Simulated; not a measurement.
# NdB5, PBEsol: a self-consistent calculation at fixed positions

Program: an electronic-structure code (development build), plane waves with its own PAW datasets. The cell is a crystal's, with a point defect. It was generated, and needn't be a real material.

## Input

Lengths are in Å, energies in eV and positions fractional. Keys for the starting density, mixing and convergence are left out.

```yaml
crystal:
  lattice:
    - [4.097811, -0.071515, 0.058951]
    - [-0.071515, 3.961976, -0.030629]
    - [0.058951, -0.030629, 4.018211]
  atoms:
    - { symbol: Nd, position: [0.959538, 0.016273, 0.972216] }
    - { symbol: B, position: [0.509028, 0.531953, 0.160499] }
    - { symbol: B, position: [0.469386, 0.47952, 0.837712] }
    - { symbol: B, position: [0.215232, 0.471015, 0.558248] }
    - { symbol: B, position: [0.796466, 0.450905, 0.531847] }
    - { symbol: B, position: [0.541687, 0.250825, 0.453228] }
kpoints:
  mp_grid: { grid: [5, 5, 5], shift: [0.0, 0.0, 0.0] }
magnetization:
  spin_polarized: false
scf:
  occupations: { method: fermi_dirac }
  lower_state_search: "off"
hamiltonian:
  pseudopotentials: { kind: paw }
  xc: pbesol
basis:
  ecutwfc: 420
```

## Result

- Free energy: -7994.6862 eV per cell, -1332.4477 eV per atom (its zero depends on the PAW datasets)
- Energy extrapolated to zero smearing: -7994.4302 eV per cell
- Valence electrons: 29
- k-points at the start of the run: 63
- Spin: not polarised

Electrons near each atom are the smooth valence density's integral over a sphere (radii in Å: Nd 1.40, B 1.15). The spheres may overlap, only waves up to 11 Å⁻¹ are summed, and the values aren't ionic charges.

| Atom | Electrons |
|---|---|
| Nd 1 | 11.58 |
| B 2 | 3.62 |
| B 3 | 3.98 |
| B 4 | 3.45 |
| B 5 | 3.70 |
| B 6 | 3.86 |

Long-wave Fourier components of the smooth valence density, as its integral over the cell times exp(-iG·r), in electrons:

| h k l | d, Å | Re | Im |
|---|---|---|---|
| 1 0 0 | 4.095 | 3.72 | 2.48 |
| 0 0 1 | 4.017 | 5.13 | 2.13 |
| 0 1 0 | 3.960 | 0.99 | -3.70 |
| 1 0 1 | 2.909 | 5.37 | 2.66 |
| 1 -1 0 | 2.898 | 7.40 | 1.43 |
| 0 1 -1 | 2.841 | 6.66 | 1.13 |
| 1 0 -1 | 2.827 | 4.45 | -0.60 |
| 0 1 1 | 2.800 | 7.01 | 1.58 |
| 1 1 0 | 2.798 | 8.31 | 2.12 |
| 1 -1 1 | 2.385 | 5.41 | 3.20 |
| 1 -1 -1 | 2.316 | 6.48 | 1.60 |
| 1 1 1 | 2.306 | 4.73 | 0.66 |
| 1 1 -1 | 2.286 | 5.39 | -0.49 |
| 2 0 0 | 2.047 | 3.51 | 1.55 |

This state isn't known to be the ground state.
